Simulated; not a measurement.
# Pt3S4Cs2, PBE: a self-consistent calculation at fixed positions

Program: an electronic-structure code (development build), plane waves with its own PAW datasets. The cell is strained, with displaced atoms. It was generated, and needn't be a real material.

## Input

Lengths are in Å, energies in eV and positions fractional. Keys for the starting density, mixing and convergence are left out.

```yaml
crystal:
  lattice:
    - [-5.444099, 0.002898, 3.223407]
    - [5.473079, 0.045169, 3.27266]
    - [0.040958, 6.894485, 3.299185]
  atoms:
    - { symbol: Pt, position: [0.988124, 0.94591, 0.013729] }
    - { symbol: S, position: [0.730676, 0.055245, 0.222452] }
    - { symbol: S, position: [0.285842, 0.936171, 0.769107] }
    - { symbol: S, position: [0.946323, 0.257102, 0.762533] }
    - { symbol: S, position: [0.008044, 0.702395, 0.265677] }
    - { symbol: Pt, position: [0.972263, 0.496294, 0.01202] }
    - { symbol: Pt, position: [0.516029, 0.99396, 0.989653] }
    - { symbol: Cs, position: [0.642609, 0.649552, 0.680225] }
    - { symbol: Cs, position: [0.360779, 0.320343, 0.316263] }
kpoints:
  mp_grid: { grid: [4, 4, 3], shift: [0.5, 0.0, 0.0] }
magnetization:
  spin_polarized: false
scf:
  occupations: { method: fermi_dirac }
  lower_state_search: "off"
hamiltonian:
  pseudopotentials: { kind: paw }
  xc: pbe
basis:
  ecutwfc: 420
```

## Result

- Free energy: -52523.9374 eV per cell, -5835.9930 eV per atom (its zero depends on the PAW datasets)
- Energy extrapolated to zero smearing: -52523.9133 eV per cell
- Valence electrons: 96
- k-points at the start of the run: 24
- Spin: not polarised

Electrons near each atom are the smooth valence density's integral over a sphere (radii in Å: Pt 1.40, S 1.32, Cs 1.40). The spheres may overlap, only waves up to 11 Å⁻¹ are summed, and the values aren't ionic charges.

| Atom | Electrons |
|---|---|
| Pt 1 | 17.10 |
| S 2 | 5.38 |
| S 3 | 5.41 |
| S 4 | 5.27 |
| S 5 | 5.36 |
| Pt 6 | 16.92 |
| Pt 7 | 16.93 |
| Cs 8 | 6.70 |
| Cs 9 | 6.70 |

Long-wave Fourier components of the smooth valence density, as the integral over the cell of the density times exp(-iG·r), in electrons:

| h k l | d, Å | Re | Im |
|---|---|---|---|
| 0 0 1 | 6.870 | 44.1 | -1.59 |
| 1 -1 0 | 5.458 | -11.6 | -5.17 |
| 0 1 1 | 5.219 | 14.6 | 5.65 |
| 1 0 1 | 5.170 | 16.4 | 1.51 |
| 0 1 0 | 5.159 | 14.9 | 4.68 |
| 1 0 0 | 5.139 | 14.5 | 6.67 |
| 1 -1 -1 | 4.290 | -15.9 | -0.89 |
| 1 -1 1 | 4.258 | -21.2 | -4.06 |
| 0 1 2 | 3.575 | 14.4 | 6.08 |
| 1 0 2 | 3.550 | 16.8 | -0.95 |
| 1 0 -1 | 3.520 | 14.1 | 7.72 |
| 0 1 -1 | 3.518 | 15.9 | 2.79 |
| 0 0 2 | 3.435 | 18.6 | -1.62 |
| 1 1 1 | 3.248 | 6.21 | 4.01 |

This state isn't known to be the ground state.
